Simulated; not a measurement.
# Na2N4P2, PBE: a self-consistent calculation at fixed positions

Program: an electronic-structure code (development build), plane waves with its own PAW datasets. The cell is strained, with displaced atoms. It was generated, and needn't be a real material.

## Input

Lengths are in Å, energies in eV and positions fractional. Keys for the starting density, mixing and convergence are left out.

```yaml
crystal:
  lattice:
    - [-2.588956, 2.32939, 3.50448]
    - [2.510214, -2.393087, 3.493756]
    - [2.533988, 2.33812, -3.549879]
  atoms:
    - { symbol: Na, position: [0.467367, 0.483149, 0.98092] }
    - { symbol: Na, position: [0.217528, 0.751401, 0.466488] }
    - { symbol: "N", position: [0.332589, 0.259965, 0.36632] }
    - { symbol: "N", position: [0.744484, 0.117908, 0.117928] }
    - { symbol: "N", position: [0.884347, 0.012271, 0.654982] }
    - { symbol: "N", position: [0.9814, 0.61869, 0.87295] }
    - { symbol: P, position: [0.017702, 0.998275, 0.00052] }
    - { symbol: P, position: [0.764382, 0.268577, 0.480874] }
kpoints:
  mp_grid: { grid: [5, 5, 5], shift: [0.5, 0.0, 0.5] }
magnetization:
  spin_polarized: false
scf:
  occupations: { method: fermi_dirac, width: 0.011 }
  lower_state_search: "off"
hamiltonian:
  pseudopotentials: { kind: paw }
  xc: pbe
basis:
  ecutwfc: 420
```

## Result

- Free energy: -6021.8819 eV per cell, -752.7352 eV per atom (its zero depends on the PAW datasets)
- Energy extrapolated to zero smearing: -6021.8819 eV per cell
- Valence electrons: 48
- k-points at the start of the run: 63
- Spin: not polarised

Electrons near each atom are the smooth valence density's integral over a sphere (radii in Å: Na 1.40, N 1.02, P 1.39). The spheres may overlap, only waves up to 11 Å⁻¹ are summed, and the values aren't ionic charges.

| Atom | Electrons |
|---|---|
| Na 1 | 8.55 |
| Na 2 | 8.59 |
| N 3 | 5.46 |
| N 4 | 5.40 |
| N 5 | 5.43 |
| N 6 | 5.48 |
| P 7 | 8.87 |
| P 8 | 7.53 |

Long-wave Fourier components of the smooth valence density, as the integral over the cell of the density times exp(-iG·r), in electrons:

| h k l | d, Å | Re | Im |
|---|---|---|---|
| 1 0 -1 | 4.135 | -0.26 | 0.97 |
| 0 1 0 | 4.047 | -1.05 | -0.45 |
| 0 1 -1 | 3.917 | -1.19 | -1.20 |
| 1 0 0 | 3.848 | 1.93 | -2.80 |
| 1 1 -1 | 3.498 | 0.09 | 1.83 |
| 1 -1 0 | 3.465 | 1.10 | -0.18 |
| 0 0 1 | 3.386 | 0.91 | -0.40 |
| 1 -1 -1 | 2.521 | 7.95 | -0.42 |
| 1 1 -2 | 2.469 | 12.8 | 6.81 |
| 2 0 -1 | 2.463 | 15.4 | -6.20 |
| 0 2 -1 | 2.460 | 13.7 | -10.0 |
| 1 1 0 | 2.398 | 12.6 | 9.83 |
| 1 -1 1 | 2.333 | 7.56 | 3.16 |
| 2 -1 -1 | 2.140 | -1.75 | -11.0 |

This state isn't known to be the ground state.
